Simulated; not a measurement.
# Rb2Au2O4, r2SCAN: a self-consistent calculation at fixed positions

Program: an electronic-structure code (development build), plane waves with its own PAW datasets. The cell is strained, with displaced atoms. It was generated, and needn't be a real material. It carries a charge of -2 e.

## Input

Lengths are in Å, energies in eV and positions fractional. Keys for the starting density, mixing and convergence are left out.

```yaml
crystal:
  lattice:
    - [4.481278, 0.009513, 0.049125]
    - [2.22781, -6.22986, -0.073678]
    - [-0.064207, -0.095205, -5.944936]
  atoms:
    - { symbol: Rb, position: [0.301301, 0.372594, 0.735111] }
    - { symbol: Rb, position: [0.70641, 0.61623, 0.254729] }
    - { symbol: Au, position: [0.965996, 0.989036, 0.74871] }
    - { symbol: Au, position: [0.976995, 0.0111, 0.233372] }
    - { symbol: O, position: [0.104416, 0.773572, 0.030276] }
    - { symbol: O, position: [0.901643, 0.249109, 0.503565] }
    - { symbol: O, position: [0.893365, 0.244489, 0.008732] }
    - { symbol: O, position: [0.130817, 0.782534, 0.506585] }
kpoints:
  mp_grid: { grid: [4, 3, 3], shift: [0.5, 0.5, 0.0] }
magnetization:
  spin_polarized: false
scf:
  occupations: { method: methfessel_paxton, width: 0.0249 }
  lower_state_search: "off"
hamiltonian:
  pseudopotentials: { kind: paw }
  xc: r2scan
total_charge: -2
basis:
  ecutwfc: 500
```

## Result

- Free energy: -35136.6298 eV per cell, -4392.0787 eV per atom (its zero depends on the PAW datasets)
- Energy extrapolated to zero smearing: -35136.6295 eV per cell
- Valence electrons: 82
- k-points at the start of the run: 18
- Spin: not polarised

Electrons near each atom are the smooth valence density's integral over a sphere (radii in Å: Rb 1.40, Au 1.40, O 0.95). The spheres may overlap, only waves up to 11 Å⁻¹ are summed, and the values aren't ionic charges.

| Atom | Electrons |
|---|---|
| Rb 1 | 7.58 |
| Rb 2 | 7.58 |
| Au 3 | 18.18 |
| Au 4 | 18.35 |
| O 5 | 5.72 |
| O 6 | 5.64 |
| O 7 | 5.69 |
| O 8 | 5.69 |

Long-wave Fourier components of the smooth valence density, as the integral over the cell of the density times exp(-iG·r), in electrons:

| h k l | d, Å | Re | Im |
|---|---|---|---|
| 0 1 0 | 6.232 | 25.3 | -0.60 |
| 0 0 1 | 5.942 | 0.57 | -0.93 |
| 0 1 1 | 4.370 | 8.68 | 0.52 |
| 0 1 -1 | 4.234 | -4.99 | -0.22 |
| 1 0 0 | 4.221 | 41.7 | 4.62 |
| 1 1 0 | 4.211 | 38.3 | 3.18 |
| 1 0 -1 | 3.493 | -6.53 | 2.30 |
| 1 1 -1 | 3.452 | 12.1 | 1.89 |
| 1 1 1 | 3.420 | -9.89 | -0.14 |
| 1 0 1 | 3.392 | 9.73 | 0.34 |
| 0 2 0 | 3.116 | 6.13 | 2.84 |
| 1 -1 0 | 3.052 | 20.3 | 3.56 |
| 1 2 0 | 3.041 | 19.4 | 6.78 |
| 0 0 2 | 2.971 | -13.5 | -5.83 |

This state isn't known to be the ground state.
